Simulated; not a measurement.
# NTa2O, PBE: a self-consistent calculation at fixed positions

Program: an electronic-structure code (development build), plane waves with its own PAW datasets. The system is an isolated atom, molecule or cluster in a periodic box.

## Input

Lengths are in Å, energies in eV and positions fractional. Keys for the starting density, mixing and convergence are left out.

```yaml
crystal:
  lattice:
    - [11.821397, 0.0, 0.0]
    - [0.0, 11.821397, 0.0]
    - [0.0, 0.0, 11.821397]
  atoms:
    - { symbol: "N", position: [0.5, 0.5, 0.5] }
    - { symbol: Ta, position: [0.542396028, 0.379841768, 0.611831175] }
    - { symbol: Ta, position: [0.378055871, 0.586228288, 0.582501156] }
    - { symbol: O, position: [0.683621627, 0.466895602, 0.636510292] }
kpoints:
  mp_grid: { grid: [1, 1, 1], shift: [0.0, 0.0, 0.0] }
magnetization:
  spin_polarized: true
scf:
  occupations: { method: fermi_dirac }
hamiltonian:
  pseudopotentials: { kind: paw }
  xc: pbe
basis:
  ecutwfc: 420
```

## Result

- Free energy: -20806.0574 eV per cell, -5201.5143 eV per atom (its zero depends on the PAW datasets)
- Energy extrapolated to zero smearing: -20805.9876 eV per cell
- Valence electrons: 37
- k-points at the start of the run: 1
- Spin: collinear
- Total spin moment of the cell: about 3.0 μB

Electrons near each atom are the smooth valence density's integral over a sphere (radii in Å: N 1.02, Ta 1.40, O 0.95). The spheres may overlap, only waves up to 11 Å⁻¹ are summed, and the values aren't ionic charges. The spin moments are the program's own, from other spheres that don't overlap.

| Atom | Electrons | Spin moment, μB |
|---|---|---|
| N 1 | 4.74 | -0.12 |
| Ta 2 | 11.10 | 0.19 |
| Ta 3 | 10.96 | 0.74 |
| O 4 | 5.44 | -0.07 |

Long-wave Fourier components of the smooth valence density, as its integral over the cell times exp(-iG·r), in electrons:

| h k l | d, Å | Re | Im |
|---|---|---|---|
| 0 0 1 | 11.821 | -28.8 | 18.4 |
| 0 1 0 | 11.821 | -30.4 | -3.29 |
| 1 0 0 | 11.821 | -27.9 | 0.49 |
| 0 1 1 | 8.359 | 26.8 | -13.1 |
| 0 1 -1 | 8.359 | 20.7 | 16.4 |
| 1 0 1 | 8.359 | 19.9 | -12.1 |
| 1 0 -1 | 8.359 | 24.3 | 14.0 |
| 1 1 0 | 8.359 | 29.7 | 2.91 |
| 1 -1 0 | 8.359 | 15.4 | -4.46 |
| 1 1 1 | 6.825 | -24.4 | 11.2 |
| 1 1 -1 | 6.825 | -22.8 | -16.8 |
| 1 -1 1 | 6.825 | -7.50 | 7.80 |
| 1 -1 -1 | 6.825 | -17.6 | -4.57 |
| 0 0 2 | 5.911 | 10.8 | -24.7 |

This state isn't known to be the ground state.
